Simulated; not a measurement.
# NiCl2, a composed functional: a self-consistent calculation at fixed positions

Program: an electronic-structure code (development build), plane waves with its own PAW datasets. The cell is a known structure type with other elements put in, at an estimated volume. It was generated, and needn't be a real material.

## Input

Lengths are in Å, energies in eV and positions fractional. Keys for the starting density, mixing and convergence are left out.

```yaml
crystal:
  lattice:
    - [0.0, 3.82807458, 0.0]
    - [3.31604972, -1.91403678, 0.0]
    - [1.12958174, 1.91403678, -6.15586584]
  atoms:
    - { symbol: Ni, position: [0.0, 0.0, 0.0], spin: 2.0 }
    - { symbol: Cl, position: [0.493, 0.755, 0.769] }
    - { symbol: Cl, position: [0.507, 0.245, 0.231] }
kpoints:
  mp_grid: { grid: [4, 3, 2], shift: [0, 0, 0] }
magnetization:
  spin_polarized: true
scf:
  occupations: { method: fermi_dirac, width: 0.0151 }
hamiltonian:
  pseudopotentials: { kind: paw }
  xc: { exchange: pbesol, correlation: pbesol, exx: { coeff: 0.289 } }
basis:
  ecutwfc: 420
```

## Result

The hybrid ran on the mesh above. Its free energy and density were then corrected to a 6×6×3 mesh, by adding the change that a PBEsol run showed between the two meshes.

- Free energy: -7953.2838 eV per cell, -2651.0946 eV per atom (its zero depends on the PAW datasets)
- Valence electrons: 32
- k-points at the start of the run: 14
- Spin: collinear
- Total spin moment of the cell: about 2.0 μB

Electrons near each atom are the smooth valence density's integral over a sphere (radii in Å: Ni 1.38, Cl 1.28). The spheres may overlap, only waves up to 11 Å⁻¹ are summed, and the values aren't ionic charges. The spin moments are the program's own, from other spheres that don't overlap.

| Atom | Electrons | Spin moment, μB |
|---|---|---|
| Ni 1 | 16.68 | 1.77 |
| Cl 2 | 6.16 | 0.11 |
| Cl 3 | 6.16 | 0.11 |

Long-wave Fourier components of the smooth valence density, as the integral over the cell of the density times exp(-iG·r), in electrons:

| h k l | d, Å | Re | Im |
|---|---|---|---|
| 0 0 1 | 6.156 | 17.8 | 0.00 |
| 1 -1 0 | 3.264 | 13.2 | 0.00 |
| 1 0 1 | 3.264 | 13.2 | 0.00 |
| 0 1 0 | 3.262 | 14.1 | 0.00 |
| 0 1 1 | 3.125 | 6.31 | 0.00 |
| 1 0 0 | 3.118 | 6.23 | 0.00 |
| 1 -1 1 | 3.118 | 6.23 | 0.00 |
| 0 0 2 | 3.078 | 6.59 | 0.00 |
| 1 -1 -1 | 2.696 | 18.4 | 0.00 |
| 1 0 2 | 2.696 | 18.4 | 0.00 |
| 0 1 -1 | 2.688 | 18.5 | 0.00 |
| 0 1 2 | 2.472 | 10.7 | 0.00 |
| 1 0 -1 | 2.465 | 11.2 | 0.00 |
| 1 -1 2 | 2.465 | 11.2 | 0.00 |

This state isn't known to be the ground state. The atoms' spin moments are those before the correction to the finer mesh.
